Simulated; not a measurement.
# RhF6O2, PBE: a self-consistent calculation at fixed positions

Program: an electronic-structure code (development build), plane waves with its own PAW datasets. The cell is a slab in vacuum. It was generated, and needn't be a real material.

## Input

Lengths are in Å, energies in eV and positions fractional. Keys for the starting density, mixing and convergence are left out.

```yaml
crystal:
  lattice:
    - [4.928971, 0.0, 0.0]
    - [1.19507, -7.551423, 0.0]
    - [0.0, 0.0, 19.50488942]
  atoms:
    - { symbol: Rh, position: [0.076813, 0.322371, 0.53181977] }
    - { symbol: F, position: [0.100964, 0.789969, 0.45551138] }
    - { symbol: F, position: [0.926646, 0.37546, 0.43578817] }
    - { symbol: O, position: [0.574761, 0.907949, 0.52854134] }
    - { symbol: O, position: [0.505478, 0.774472, 0.53398249] }
    - { symbol: F, position: [0.26931, 0.125629, 0.49330031] }
    - { symbol: F, position: [0.881432, 0.541317, 0.56421183] }
    - { symbol: F, position: [0.336421, 0.468546, 0.51118691] }
    - { symbol: F, position: [0.788979, 0.200131, 0.55474181] }
kpoints:
  mp_grid: { grid: [4, 3, 1], shift: [0.0, 0.5, 0.0] }
magnetization:
  spin_polarized: true
scf:
  occupations: { method: fermi_dirac }
hamiltonian:
  pseudopotentials: { kind: paw }
  xc: pbe
efield:
  axis: 3
  dipole_correction: true
basis:
  ecutwfc: 420
```

## Result

- Free energy: -12372.2418 eV per cell, -1374.6935 eV per atom (its zero depends on the PAW datasets)
- Energy extrapolated to zero smearing: -12372.1305 eV per cell
- Valence electrons: 71
- k-points at the start of the run: 7
- Spin: collinear
- Total spin moment of the cell: about 1.0 μB

Electrons near each atom are the smooth valence density's integral over a sphere (radii in Å: Rh 1.40, F 0.96, O 0.95). The spheres may overlap, only waves up to 11 Å⁻¹ are summed, and the values aren't ionic charges. The spin moments are the program's own, from other spheres that don't overlap.

| Atom | Electrons | Spin moment, μB |
|---|---|---|
| Rh 1 | 16.85 | 0.77 |
| F 2 | 6.37 | 0.67 |
| F 3 | 6.49 | 0.01 |
| O 4 | 6.08 | -0.36 |
| O 5 | 6.06 | -0.34 |
| F 6 | 6.67 | 0.16 |
| F 7 | 6.64 | 0.12 |
| F 8 | 6.62 | 0.19 |
| F 9 | 6.65 | 0.14 |

Long-wave Fourier components of the smooth valence density, as its integral over the cell times exp(-iG·r), in electrons:

| h k l | d, Å | Re | Im |
|---|---|---|---|
| 0 0 1 | 19.505 | -68.0 | 6.11 |
| 0 0 2 | 9.752 | 59.5 | -11.5 |
| 0 1 0 | 7.551 | -10.7 | -14.1 |
| 0 1 1 | 7.042 | 12.1 | 12.1 |
| 0 1 -1 | 7.042 | 7.57 | 15.0 |
| 0 0 3 | 6.502 | -47.0 | 15.7 |
| 0 1 2 | 5.971 | -11.8 | -9.14 |
| 0 1 -2 | 5.971 | -3.03 | -14.6 |
| 0 1 3 | 4.927 | 10.2 | 5.76 |
| 0 1 -3 | 4.927 | -2.18 | 13.1 |
| 0 0 4 | 4.876 | 32.6 | -18.2 |
| 1 0 0 | 4.868 | 15.4 | -5.89 |
| 1 0 1 | 4.723 | -17.0 | 5.54 |
| 1 0 -1 | 4.723 | -11.2 | 7.52 |

This state isn't known to be the ground state.
